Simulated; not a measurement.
# I2Sr4H2, r2SCAN: a self-consistent calculation at fixed positions

Program: an electronic-structure code (development build), plane waves with its own PAW datasets. The cell is a known structure type with other elements put in, at an estimated volume. It was generated, and needn't be a real material.

## Input

Lengths are in Å, energies in eV and positions fractional. Keys for the starting density, mixing and convergence are left out.

```yaml
crystal:
  lattice:
    - [7.083389, 0.0, 0.0]
    - [0.0, 6.349418, 0.0]
    - [0.0, 0.0, 4.25687]
  atoms:
    - { symbol: I, position: [0.0, 0.2749, 0.0] }
    - { symbol: I, position: [0.5, 0.7251, 0.5] }
    - { symbol: Sr, position: [0.344, 0.4987, 0.0] }
    - { symbol: Sr, position: [0.844, 0.5013, 0.5] }
    - { symbol: Sr, position: [0.647, 0.9992, 0.0] }
    - { symbol: Sr, position: [0.147, 0.0008, 0.5] }
    - { symbol: H, position: [0.5166, 0.1998, 0.0] }
    - { symbol: H, position: [0.0166, 0.8002, 0.5] }
kpoints:
  mp_grid: { grid: [3, 3, 4], shift: [0.0, 0.5, 0.5] }
magnetization:
  spin_polarized: false
scf:
  occupations: { method: fermi_dirac }
  lower_state_search: "off"
hamiltonian:
  pseudopotentials: { kind: paw }
  xc: r2scan
basis:
  ecutwfc: 500
```

## Result

- Free energy: -29305.5279 eV per cell, -3663.1910 eV per atom (its zero depends on the PAW datasets)
- Energy extrapolated to zero smearing: -29305.4304 eV per cell
- Valence electrons: 76
- k-points at the start of the run: 8
- Spin: not polarised

Electrons near each atom are the smooth valence density's integral over a sphere (radii in Å: I 1.40, Sr 1.40, H 0.66). The spheres may overlap, only waves up to 11 Å⁻¹ are summed, and the values aren't ionic charges.

| Atom | Electrons |
|---|---|
| I 1 | 15.44 |
| I 2 | 15.44 |
| Sr 3 | 8.33 |
| Sr 4 | 8.33 |
| Sr 5 | 8.48 |
| Sr 6 | 8.48 |
| H 7 | 0.80 |
| H 8 | 0.80 |

Long-wave Fourier components of the smooth valence density, as its integral over the cell times exp(-iG·r), in electrons:

| h k l | d, Å | Re | Im |
|---|---|---|---|
| 0 1 0 | 6.349 | -4.02 | 0.00 |
| 1 1 0 | 4.728 | -0.02 | -24.7 |
| 1 -1 0 | 4.728 | 0.02 | 24.7 |
| 1 0 1 | 3.649 | 8.35 | -0.19 |
| 1 0 -1 | 3.649 | 8.35 | -0.19 |
| 2 0 0 | 3.542 | 17.5 | -0.71 |
| 0 1 1 | 3.536 | 0.00 | -24.3 |
| 0 1 -1 | 3.536 | 0.00 | -24.3 |
| 0 2 0 | 3.175 | -1.89 | 0.00 |
| 1 1 1 | 3.163 | -4.24 | 16.1 |
| 1 1 -1 | 3.163 | -4.24 | 16.1 |
| 1 -1 1 | 3.163 | -4.24 | 16.1 |
| 1 -1 -1 | 3.163 | -4.24 | 16.1 |
| 2 1 0 | 3.093 | -1.80 | -18.3 |

This state isn't known to be the ground state.
